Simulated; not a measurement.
# B2Ru3Sm, r2SCAN: a self-consistent calculation at fixed positions

Program: an electronic-structure code (development build), plane waves with its own PAW datasets. The cell is a slab in vacuum. It was generated, and needn't be a real material.

## Input

Lengths are in Å, energies in eV and positions fractional. Keys for the starting density, mixing and convergence are left out.

```yaml
crystal:
  lattice:
    - [5.544302, 0.0, 0.0]
    - [-2.852263, 5.631459, 0.0]
    - [0.0, 0.0, 19.02494834]
  atoms:
    - { symbol: B, position: [0.336059, 0.669919, 0.44678177] }
    - { symbol: B, position: [0.77179, 0.482162, 0.50035713] }
    - { symbol: Ru, position: [0.518177, 0.063958, 0.47296925] }
    - { symbol: Ru, position: [0.644518, 0.765586, 0.55321824] }
    - { symbol: Ru, position: [0.118323, 0.768788, 0.54721622] }
    - { symbol: Sm, position: [0.079314, 0.224022, 0.53382257] }
kpoints:
  mp_grid: { grid: [4, 3, 1], shift: [0.5, 0.5, 0.0] }
magnetization:
  spin_polarized: false
scf:
  occupations: { method: fermi_dirac, width: 0.0988 }
hamiltonian:
  pseudopotentials: { kind: paw }
  xc: r2scan
efield:
  axis: 3
  dipole_correction: true
basis:
  ecutwfc: 500
```

## Result

- Free energy: -26228.4798 eV per cell, -4371.4133 eV per atom (its zero depends on the PAW datasets)
- Energy extrapolated to zero smearing: -26228.2755 eV per cell
- Valence electrons: 70
- k-points at the start of the run: 6
- Spin: not polarised

Electrons near each atom are the smooth valence density's integral over a sphere (radii in Å: B 1.15, Ru 1.40, Sm 1.40). The spheres may overlap, only waves up to 11 Å⁻¹ are summed, and the values aren't ionic charges.

| Atom | Electrons |
|---|---|
| B 1 | 2.21 |
| B 2 | 2.39 |
| Ru 3 | 14.95 |
| Ru 4 | 14.91 |
| Ru 5 | 15.05 |
| Sm 6 | 13.65 |

Long-wave Fourier components of the smooth valence density, as its integral over the cell times exp(-iG·r), in electrons:

| h k l | d, Å | Re | Im |
|---|---|---|---|
| 0 0 1 | 19.025 | -66.5 | 9.44 |
| 0 0 2 | 9.512 | 57.1 | -17.1 |
| 0 0 3 | 6.342 | -43.6 | 22.0 |
| 0 1 0 | 5.631 | 14.1 | 11.2 |
| 0 1 1 | 5.400 | -19.6 | -10.3 |
| 0 1 -1 | 5.400 | -7.74 | -9.59 |
| 1 -1 0 | 5.002 | -4.99 | 4.07 |
| 1 0 0 | 4.946 | -1.56 | -2.46 |
| 0 1 2 | 4.846 | 23.2 | 7.23 |
| 0 1 -2 | 4.846 | 1.59 | 5.69 |
| 1 -1 1 | 4.838 | 3.23 | 1.09 |
| 1 -1 -1 | 4.838 | 6.83 | -8.49 |
| 1 0 1 | 4.787 | 1.54 | 7.23 |
| 1 0 -1 | 4.787 | 1.49 | -2.46 |

This state isn't known to be the ground state.
